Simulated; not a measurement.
# IrW2B2, a composed functional: a self-consistent calculation at fixed positions

Program: an electronic-structure code (development build), plane waves with its own PAW datasets. The cell is a known structure type with other elements put in, at an estimated volume. It was generated, and needn't be a real material.

## Input

Lengths are in Å, energies in eV and positions fractional. Keys for the starting density, mixing and convergence are left out.

```yaml
crystal:
  lattice:
    - [0.0, 0.0, 3.199476]
    - [3.562526, -2.298144, 1.599738]
    - [3.562526, 2.298144, -1.599738]
  atoms:
    - { symbol: Ir, position: [0.0, 0.0, 0.0] }
    - { symbol: W, position: [0.5, 0.705, 0.705] }
    - { symbol: W, position: [0.5, 0.295, 0.295] }
    - { symbol: B, position: [0.8, 0.7, 0.3] }
    - { symbol: B, position: [0.2, 0.3, 0.7] }
kpoints:
  mp_grid: { grid: [5, 3, 3], shift: [0, 0, 0] }
magnetization:
  spin_polarized: false
scf:
  occupations: { method: fermi_dirac }
hamiltonian:
  pseudopotentials: { kind: paw }
  xc:
    exchange: pbe
    correlation: pbe
    exx: [{ coeff: 0.394, omega: 0.796 }, { coeff: 0.081 }]
basis:
  ecutwfc: 420
```

## Result

The hybrid ran on the mesh above. Its free energy and density were then corrected to a 7×5×5 mesh, by adding the change that a PBE run showed between the two meshes.

- Free energy: -33021.6281 eV per cell, -6604.3256 eV per atom (its zero depends on the PAW datasets)
- Valence electrons: 51
- k-points at the start of the run: 16
- Spin: not polarised

Electrons near each atom are the smooth valence density's integral over a sphere (radii in Å: Ir 1.40, W 1.40, B 1.15). The spheres may overlap, only waves up to 11 Å⁻¹ are summed, and the values aren't ionic charges.

| Atom | Electrons |
|---|---|
| Ir 1 | 17.08 |
| W 2 | 12.88 |
| W 3 | 12.88 |
| B 4 | 3.50 |
| B 5 | 3.50 |

Long-wave Fourier components of the smooth valence density, as its integral over the cell times exp(-iG·r), in electrons:

| h k l | d, Å | Re | Im |
|---|---|---|---|
| 0 0 1 | 3.862 | 5.82 | 0.00 |
| 0 1 0 | 3.862 | 5.82 | 0.00 |
| 0 1 1 | 3.562 | 0.28 | 0.00 |
| 1 0 -1 | 2.919 | 11.0 | 0.00 |
| 1 1 0 | 2.919 | 11.0 | 0.00 |
| 1 0 0 | 2.626 | -2.99 | 0.00 |
| 1 1 -1 | 2.626 | -2.99 | 0.00 |
| 0 1 -1 | 2.298 | 15.9 | 0.00 |
| 1 1 1 | 2.114 | 13.9 | 0.00 |
| 1 -1 -1 | 2.114 | 13.9 | 0.00 |
| 1 0 -2 | 2.114 | 13.9 | 0.00 |
| 1 2 0 | 2.114 | 13.9 | 0.00 |
| 0 1 2 | 2.110 | 12.3 | 0.00 |
| 0 2 1 | 2.110 | 12.3 | 0.00 |

This state isn't known to be the ground state.
